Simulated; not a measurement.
# Cs2SbAgAu6, PBE: a self-consistent calculation at fixed positions

Program: an electronic-structure code (development build), plane waves with its own PAW datasets. The cell is a known structure type with other elements put in, at an estimated volume. It was generated, and needn't be a real material.

## Input

Lengths are in Å, energies in eV and positions fractional. Keys for the starting density, mixing and convergence are left out.

```yaml
crystal:
  lattice:
    - [0.0, 5.013781, 5.013781]
    - [5.013781, 0.0, 5.013781]
    - [5.013781, 5.013781, 0.0]
  atoms:
    - { symbol: Cs, position: [0.25, 0.25, 0.25] }
    - { symbol: Cs, position: [0.75, 0.75, 0.75] }
    - { symbol: Sb, position: [0.0, 0.0, 0.0] }
    - { symbol: Ag, position: [0.5, 0.5, 0.5] }
    - { symbol: Au, position: [0.75373, 0.24627, 0.24627] }
    - { symbol: Au, position: [0.24627, 0.75373, 0.24627] }
    - { symbol: Au, position: [0.24627, 0.75373, 0.75373] }
    - { symbol: Au, position: [0.75373, 0.24627, 0.75373] }
    - { symbol: Au, position: [0.24627, 0.24627, 0.75373] }
    - { symbol: Au, position: [0.75373, 0.75373, 0.24627] }
kpoints:
  mp_grid: { grid: [3, 3, 3], shift: [0.0, 0.0, 0.0] }
magnetization:
  spin_polarized: false
scf:
  occupations: { method: fermi_dirac, width: 0.1424 }
  lower_state_search: "off"
hamiltonian:
  pseudopotentials: { kind: paw }
  xc: pbe
basis:
  ecutwfc: 420
```

## Result

- Free energy: -104310.7823 eV per cell, -10431.0782 eV per atom (its zero depends on the PAW datasets)
- Energy extrapolated to zero smearing: -104310.7090 eV per cell
- Valence electrons: 166
- k-points at the start of the run: 4
- Spin: not polarised

Electrons near each atom are the smooth valence density's integral over a sphere (radii in Å: Cs 1.40, Sb 1.40, Ag 1.40, Au 1.40). The spheres may overlap, only waves up to 11 Å⁻¹ are summed, and the values aren't ionic charges.

| Atom | Electrons |
|---|---|
| Cs 1 | 6.72 |
| Cs 2 | 6.72 |
| Sb 3 | 13.84 |
| Ag 4 | 18.53 |
| Au 5 | 17.94 |
| Au 6 | 17.94 |
| Au 7 | 17.94 |
| Au 8 | 17.94 |
| Au 9 | 17.94 |
| Au 10 | 17.94 |

Long-wave Fourier components of the smooth valence density, as its integral over the cell times exp(-iG·r), in electrons:

| h k l | d, Å | Re | Im |
|---|---|---|---|
| 0 0 1 | 5.789 | -1.86 | 0.00 |
| 0 1 0 | 5.789 | -1.86 | 0.00 |
| 1 0 0 | 5.789 | -1.86 | 0.00 |
| 1 1 1 | 5.789 | -1.86 | 0.00 |
| 0 1 1 | 5.014 | 48.2 | 0.00 |
| 1 0 1 | 5.014 | 48.2 | 0.00 |
| 1 1 0 | 5.014 | 48.2 | 0.00 |
| 0 1 -1 | 3.545 | 5.31 | 0.00 |
| 1 0 -1 | 3.545 | 5.31 | 0.00 |
| 1 1 2 | 3.545 | 5.31 | 0.00 |
| 1 -1 0 | 3.545 | 5.31 | 0.00 |
| 1 2 1 | 3.545 | 5.31 | 0.00 |
| 2 1 1 | 3.545 | 5.31 | 0.00 |
| 0 1 2 | 3.023 | -4.30 | 0.00 |

This state isn't known to be the ground state.
